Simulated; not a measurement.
# Ho4Pt8Si4, PBE: a self-consistent calculation at fixed positions

Program: an electronic-structure code (development build), plane waves with its own PAW datasets. The cell is a known structure type with other elements put in, then strained and with its atoms displaced. It was generated, and needn't be a real material.

## Input

Lengths are in Å, energies in eV and positions fractional. Keys for the starting density, mixing and convergence are left out.

```yaml
crystal:
  lattice:
    - [7.011368, -0.047896, -0.000422]
    - [-0.046103, 6.669753, 0.112277]
    - [-0.000318, 0.087836, 5.357147]
  atoms:
    - { symbol: Ho, position: [0.044461, 0.285062, 0.656122] }
    - { symbol: Ho, position: [0.482995, 0.742076, 0.128541] }
    - { symbol: Ho, position: [0.516169, 0.245664, 0.878304] }
    - { symbol: Ho, position: [0.985716, 0.743036, 0.393176] }
    - { symbol: Pt, position: [0.185642, 0.054936, 0.082603] }
    - { symbol: Pt, position: [0.317346, 0.938981, 0.567322] }
    - { symbol: Pt, position: [0.696923, 0.450576, 0.401067] }
    - { symbol: Pt, position: [0.843015, 0.552505, 0.900708] }
    - { symbol: Pt, position: [0.805795, 0.937754, 0.88444] }
    - { symbol: Pt, position: [0.684119, 0.046074, 0.405093] }
    - { symbol: Pt, position: [0.329124, 0.553598, 0.576662] }
    - { symbol: Pt, position: [0.184155, 0.457895, 0.092219] }
    - { symbol: Si, position: [0.366938, 0.263547, 0.3774] }
    - { symbol: Si, position: [0.141041, 0.770811, 0.89171] }
    - { symbol: Si, position: [0.882984, 0.257022, 0.143145] }
    - { symbol: Si, position: [0.620147, 0.746382, 0.631042] }
kpoints:
  mp_grid: { grid: [3, 3, 4], shift: [0.5, 0.0, 0.5] }
magnetization:
  spin_polarized: false
scf:
  occupations: { method: fermi_dirac }
  lower_state_search: "off"
hamiltonian:
  pseudopotentials: { kind: paw }
  xc: pbe
basis:
  ecutwfc: 420
```

## Result

- Free energy: -148008.2694 eV per cell, -9250.5168 eV per atom (its zero depends on the PAW datasets)
- Energy extrapolated to zero smearing: -148006.9039 eV per cell
- Valence electrons: 244
- k-points at the start of the run: 18
- Spin: not polarised

Electrons near each atom are the smooth valence density's integral over a sphere (radii in Å: Ho 1.40, Pt 1.40, Si 1.40). The spheres may overlap, only waves up to 11 Å⁻¹ are summed, and the values aren't ionic charges.

| Atom | Electrons |
|---|---|
| Ho 1 | 19.31 |
| Ho 2 | 19.27 |
| Ho 3 | 19.16 |
| Ho 4 | 19.22 |
| Pt 5 | 17.42 |
| Pt 6 | 17.41 |
| Pt 7 | 17.36 |
| Pt 8 | 17.43 |
| Pt 9 | 17.31 |
| Pt 10 | 17.31 |
| Pt 11 | 17.51 |
| Pt 12 | 17.49 |
| Si 13 | 4.28 |
| Si 14 | 4.38 |
| Si 15 | 4.16 |
| Si 16 | 4.38 |

Long-wave Fourier components of the smooth valence density, as its integral over the cell times exp(-iG·r), in electrons:

| h k l | d, Å | Re | Im |
|---|---|---|---|
| 1 0 0 | 7.011 | 0.52 | -4.01 |
| 0 1 0 | 6.667 | -6.32 | 3.95 |
| 0 0 1 | 5.355 | -1.34 | 1.89 |
| 1 -1 0 | 4.865 | -4.51 | 1.59 |
| 1 1 0 | 4.798 | -9.55 | 2.00 |
| 1 0 1 | 4.256 | -3.05 | 4.90 |
| 1 0 -1 | 4.255 | -1.41 | -5.51 |
| 0 1 1 | 4.244 | 23.0 | -5.78 |
| 0 1 -1 | 4.109 | -20.2 | -5.40 |
| 1 -1 -1 | 3.645 | 17.7 | -0.46 |
| 1 1 1 | 3.617 | -18.6 | -9.10 |
| 1 -1 1 | 3.558 | 14.6 | 3.35 |
| 1 1 -1 | 3.532 | -12.5 | 5.56 |
| 2 0 0 | 3.505 | -7.77 | -0.92 |

This state isn't known to be the ground state.
